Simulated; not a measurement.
# O6W2, PBE with spin-orbit coupling: a self-consistent calculation at fixed positions

Program: an electronic-structure code (development build), plane waves with its own PAW datasets. The cell is strained, with displaced atoms. It was generated, and needn't be a real material.

## Input

Lengths are in Å, energies in eV and positions fractional. Keys for the starting density, mixing and convergence are left out.

```yaml
crystal:
  lattice:
    - [5.62360975, -0.05383013, -0.00719088]
    - [-0.05383013, 5.65860835, 0.09542778]
    - [-0.00484524, 0.06429957, 3.66665498]
  atoms:
    - { symbol: O, position: [0.24918737, 0.2494498, 0.48140914] }
    - { symbol: O, position: [0.75007519, 0.75287054, 0.52848266] }
    - { symbol: W, position: [0.24559076, 0.25213661, 0.93068102] }
    - { symbol: W, position: [0.75472732, 0.74722088, 0.07342638] }
    - { symbol: O, position: [0.00305429, 0.99721787, 0.99595218] }
    - { symbol: O, position: [0.4997421, 0.99892247, 0.98628087] }
    - { symbol: O, position: [0.50435422, 0.49904459, 0.99320642] }
    - { symbol: O, position: [0.0034409, 0.49981831, 0.99808062] }
kpoints:
  mp_grid: { grid: [3, 3, 5], shift: [0.0, 0.5, 0.0] }
magnetization:
  noncollinear: true
  spin_orbit: true
scf:
  occupations: { method: cold, width: 0.0565 }
hamiltonian:
  pseudopotentials: { kind: paw_fr }
  xc: pbe
basis:
  ecutwfc: 420
```

## Result

- Free energy: -24223.8042 eV per cell, -3027.9755 eV per atom (its zero depends on the PAW datasets)
- Energy extrapolated to zero smearing: -24223.8042 eV per cell
- Valence electrons: 64
- k-points at the start of the run: 23
- Spin: spinor wavefunctions, with every site's spin moment under 0.01 μB

Electrons near each atom are the smooth valence density's integral over a sphere (radii in Å: O 0.95, W 1.40). The spheres may overlap, only waves up to 11 Å⁻¹ are summed, and the values aren't ionic charges.

| Atom | Electrons |
|---|---|
| O 1 | 6.00 |
| O 2 | 5.97 |
| W 3 | 13.52 |
| W 4 | 13.42 |
| O 5 | 5.70 |
| O 6 | 5.63 |
| O 7 | 5.68 |
| O 8 | 5.67 |

Long-wave Fourier components of the smooth valence density, as its integral over the cell times exp(-iG·r), in electrons:

| h k l | d, Å | Re | Im |
|---|---|---|---|
| 0 1 0 | 5.655 | -0.20 | 0.09 |
| 1 0 0 | 5.623 | 0.63 | -0.09 |
| 1 -1 0 | 4.026 | 28.3 | -0.17 |
| 1 1 0 | 3.950 | -28.1 | -0.03 |
| 0 0 1 | 3.665 | 25.4 | 0.94 |
| 0 1 1 | 3.125 | 4.80 | 0.32 |
| 1 0 -1 | 3.073 | -4.66 | 0.31 |
| 1 0 1 | 3.067 | 5.39 | -0.54 |
| 0 1 -1 | 3.029 | -5.26 | -0.25 |
| 0 2 0 | 2.828 | -4.64 | 0.34 |
| 2 0 0 | 2.811 | -4.59 | -0.59 |
| 1 -1 -1 | 2.746 | 3.40 | -0.27 |
| 1 1 1 | 2.717 | -2.98 | -0.34 |
| 1 -1 1 | 2.676 | 2.75 | -0.29 |

This state isn't known to be the ground state.
